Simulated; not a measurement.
# InRb2I6, a composed functional: a self-consistent calculation at fixed positions

Program: an electronic-structure code (development build), plane waves with its own PAW datasets. The cell is a known structure type with other elements put in, then strained and with its atoms displaced. It was generated, and needn't be a real material.

## Input

Lengths are in Å, energies in eV and positions fractional. Keys for the starting density, mixing and convergence are left out.

```yaml
crystal:
  lattice:
    - [0.059282, 5.69753, 5.881935]
    - [6.024677, -0.008021, 5.949238]
    - [5.996134, 5.73629, 0.020523]
  atoms:
    - { symbol: In, position: [0.003207, 0.998503, 0.005118] }
    - { symbol: Rb, position: [0.240205, 0.247468, 0.256811] }
    - { symbol: Rb, position: [0.746006, 0.753406, 0.747037] }
    - { symbol: I, position: [0.754405, 0.243419, 0.243206] }
    - { symbol: I, position: [0.244082, 0.747519, 0.240407] }
    - { symbol: I, position: [0.243519, 0.754692, 0.753571] }
    - { symbol: I, position: [0.767783, 0.237752, 0.755879] }
    - { symbol: I, position: [0.243633, 0.25853, 0.746147] }
    - { symbol: I, position: [0.757525, 0.743341, 0.251501] }
kpoints:
  mp_grid: { grid: [2, 2, 2], shift: [0, 0, 0] }
magnetization:
  spin_polarized: false
scf:
  occupations: { method: fermi_dirac }
hamiltonian:
  pseudopotentials: { kind: paw }
  xc: { preset: r2scan0, exx: 0.232 }
basis:
  ecutwfc: 500
```

## Result

The hybrid ran on the mesh above. Its free energy and density were then corrected to a 3×3×3 mesh, by adding the change that an r2SCAN run showed between the two meshes.

- Free energy: -57344.5714 eV per cell, -6371.6190 eV per atom (its zero depends on the PAW datasets)
- Valence electrons: 133
- k-points at the start of the run: 8
- Spin: not polarised

Electrons near each atom are the smooth valence density's integral over a sphere (radii in Å: In 1.40, Rb 1.40, I 1.40). The spheres may overlap, only waves up to 11 Å⁻¹ are summed, and the values aren't ionic charges.

| Atom | Electrons |
|---|---|
| In 1 | 11.31 |
| Rb 2 | 7.42 |
| Rb 3 | 7.42 |
| I 4 | 15.09 |
| I 5 | 15.09 |
| I 6 | 15.07 |
| I 7 | 15.08 |
| I 8 | 15.07 |
| I 9 | 15.07 |

Long-wave Fourier components of the smooth valence density, as its integral over the cell times exp(-iG·r), in electrons:

| h k l | d, Å | Re | Im |
|---|---|---|---|
| 0 1 0 | 6.812 | 12.1 | 0.17 |
| 1 1 1 | 6.799 | 15.4 | -0.40 |
| 0 0 1 | 6.771 | 12.8 | -0.33 |
| 1 0 0 | 6.710 | 16.1 | -0.30 |
| 0 1 1 | 5.980 | 26.2 | 1.23 |
| 1 1 0 | 5.905 | 26.2 | 0.22 |
| 1 0 1 | 5.721 | 26.3 | 0.33 |
| 1 2 1 | 4.233 | -4.85 | 1.15 |
| 1 0 -1 | 4.171 | -4.83 | -0.11 |
| 1 1 2 | 4.145 | -4.43 | -2.03 |
| 0 1 -1 | 4.125 | -4.61 | -0.14 |
| 1 -1 0 | 4.123 | -4.57 | 2.39 |
| 2 1 1 | 4.092 | -4.40 | 1.51 |
| 1 2 2 | 3.604 | 8.27 | -0.44 |

This state isn't known to be the ground state.
